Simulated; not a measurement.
# FeCl2B2, LC-ωPBE: a self-consistent calculation at fixed positions

Program: an electronic-structure code (development build), plane waves with its own PAW datasets. The cell is a known structure type with other elements put in, at an estimated volume. It was generated, and needn't be a real material.

## Input

Lengths are in Å, energies in eV and positions fractional. Keys for the starting density, mixing and convergence are left out.

```yaml
crystal:
  lattice:
    - [0.0, 0.0, 3.59233977]
    - [3.99996924, -2.58033324, 1.79616989]
    - [3.99996924, 2.58033324, -1.79616989]
  atoms:
    - { symbol: Fe, position: [0.0, 0.0, 0.0], spin: 4.0 }
    - { symbol: Cl, position: [0.5, 0.705, 0.705] }
    - { symbol: Cl, position: [0.5, 0.295, 0.295] }
    - { symbol: B, position: [0.8, 0.7, 0.3] }
    - { symbol: B, position: [0.2, 0.3, 0.7] }
kpoints:
  mp_grid: { grid: [6, 4, 4], shift: [0, 0, 0] }
magnetization:
  spin_polarized: true
scf:
  occupations: { method: fermi_dirac, width: 0.0143 }
hamiltonian:
  pseudopotentials: { kind: paw }
  xc: lc_wpbe
basis:
  ecutwfc: 420
```

## Result

- Free energy: -6948.1269 eV per cell, -1389.6254 eV per atom (its zero depends on the PAW datasets)
- Energy extrapolated to zero smearing: -6948.1269 eV per cell
- Valence electrons: 36
- k-points at the start of the run: 34
- Spin: collinear
- Total spin moment of the cell: about 3.5 μB

Electrons near each atom are the smooth valence density's integral over a sphere (radii in Å: Fe 1.40, Cl 1.28, B 1.15). The spheres may overlap, only waves up to 11 Å⁻¹ are summed, and the values aren't ionic charges. The spin moments are the program's own, from other spheres that don't overlap.

| Atom | Electrons | Spin moment, μB |
|---|---|---|
| Fe 1 | 15.00 | 3.14 |
| Cl 2 | 6.23 | 0.05 |
| Cl 3 | 6.23 | 0.05 |
| B 4 | 2.23 | 0.00 |
| B 5 | 2.23 | 0.00 |

Long-wave Fourier components of the smooth valence density, as its integral over the cell times exp(-iG·r), in electrons:

| h k l | d, Å | Re | Im |
|---|---|---|---|
| 0 0 1 | 4.337 | 9.25 | 0.00 |
| 0 1 0 | 4.337 | 9.25 | 0.00 |
| 0 1 1 | 4.000 | 8.45 | 0.00 |
| 1 0 -1 | 3.277 | 11.2 | 0.00 |
| 1 1 0 | 3.277 | 11.2 | 0.00 |
| 1 0 0 | 2.948 | 4.98 | 0.00 |
| 1 1 -1 | 2.948 | 4.98 | 0.00 |
| 0 1 -1 | 2.580 | 14.6 | 0.00 |
| 1 0 -2 | 2.373 | 14.0 | 0.00 |
| 1 1 1 | 2.373 | 14.0 | 0.00 |
| 1 2 0 | 2.373 | 14.0 | 0.00 |
| 1 -1 -1 | 2.373 | 14.0 | 0.00 |
| 0 1 2 | 2.369 | 12.8 | 0.00 |
| 0 2 1 | 2.369 | 12.8 | 0.00 |

This state isn't known to be the ground state.
